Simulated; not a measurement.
# Zr2Pd6Si5, r2SCAN: a self-consistent calculation at fixed positions

Program: an electronic-structure code (development build), plane waves with its own PAW datasets. The cell is a crystal's, with a point defect. It was generated, and needn't be a real material.

## Input

Lengths are in Å, energies in eV and positions fractional. Keys for the starting density, mixing and convergence are left out.

```yaml
crystal:
  lattice:
    - [3.900246, 0.00953, -0.042548]
    - [1.930688, -7.769688, -0.061333]
    - [0.078551, -0.036264, -7.084785]
  atoms:
    - { symbol: Zr, position: [0.985903, 0.968892, 0.745345] }
    - { symbol: Zr, position: [0.007311, 0.029499, 0.254784] }
    - { symbol: Pd, position: [0.169593, 0.648128, 0.460954] }
    - { symbol: Pd, position: [0.832002, 0.372467, 0.951543] }
    - { symbol: Pd, position: [0.828202, 0.350552, 0.553627] }
    - { symbol: Pd, position: [0.185105, 0.639227, 0.063117] }
    - { symbol: Pd, position: [0.646306, 0.681849, 0.748505] }
    - { symbol: Pd, position: [0.311754, 0.312667, 0.247394] }
    - { symbol: Si, position: [0.445645, 0.166081, 0.981578] }
    - { symbol: Si, position: [0.592186, 0.847303, 0.454953] }
    - { symbol: Si, position: [0.597438, 0.840892, 0.017098] }
    - { symbol: Si, position: [0.417273, 0.138438, 0.538478] }
    - { symbol: Si, position: [0.728696, 0.524635, 0.258618] }
kpoints:
  mp_grid: { grid: [5, 3, 3], shift: [0.5, 0.5, 0.0] }
magnetization:
  spin_polarized: false
scf:
  occupations: { method: fermi_dirac, width: 0.0242 }
  lower_state_search: "off"
hamiltonian:
  pseudopotentials: { kind: paw }
  xc: r2scan
basis:
  ecutwfc: 500
```

## Result

- Free energy: -53507.5121 eV per cell, -4115.9625 eV per atom (its zero depends on the PAW datasets)
- Energy extrapolated to zero smearing: -53507.5061 eV per cell
- Valence electrons: 152
- k-points at the start of the run: 23
- Spin: not polarised

Electrons near each atom are the smooth valence density's integral over a sphere (radii in Å: Zr 1.40, Pd 1.40, Si 1.40). The spheres may overlap, only waves up to 11 Å⁻¹ are summed, and the values aren't ionic charges.

| Atom | Electrons |
|---|---|
| Zr 1 | 9.96 |
| Zr 2 | 9.98 |
| Pd 3 | 17.43 |
| Pd 4 | 17.37 |
| Pd 5 | 17.34 |
| Pd 6 | 17.44 |
| Pd 7 | 17.50 |
| Pd 8 | 17.71 |
| Si 9 | 3.64 |
| Si 10 | 3.70 |
| Si 11 | 3.64 |
| Si 12 | 3.62 |
| Si 13 | 3.57 |

Long-wave Fourier components of the smooth valence density, as its integral over the cell times exp(-iG·r), in electrons:

| h k l | d, Å | Re | Im |
|---|---|---|---|
| 0 1 0 | 7.774 | -30.7 | 1.22 |
| 0 0 1 | 7.083 | -1.12 | -3.18 |
| 0 1 1 | 5.263 | -17.5 | 1.37 |
| 0 1 -1 | 5.209 | 12.1 | -2.28 |
| 0 2 0 | 3.887 | -16.5 | -0.86 |
| 1 0 0 | 3.787 | 20.0 | 0.20 |
| 1 1 0 | 3.778 | 13.3 | -4.05 |
| 0 0 2 | 3.542 | 5.83 | -4.20 |
| 0 2 1 | 3.423 | 2.10 | 1.05 |
| 0 2 -1 | 3.393 | 4.99 | 1.67 |
| 1 1 1 | 3.367 | 27.5 | 1.56 |
| 1 0 1 | 3.366 | -36.5 | -2.44 |
| 1 0 -1 | 3.314 | 33.1 | 2.25 |
| 1 1 -1 | 3.301 | -30.9 | -3.18 |

This state isn't known to be the ground state.
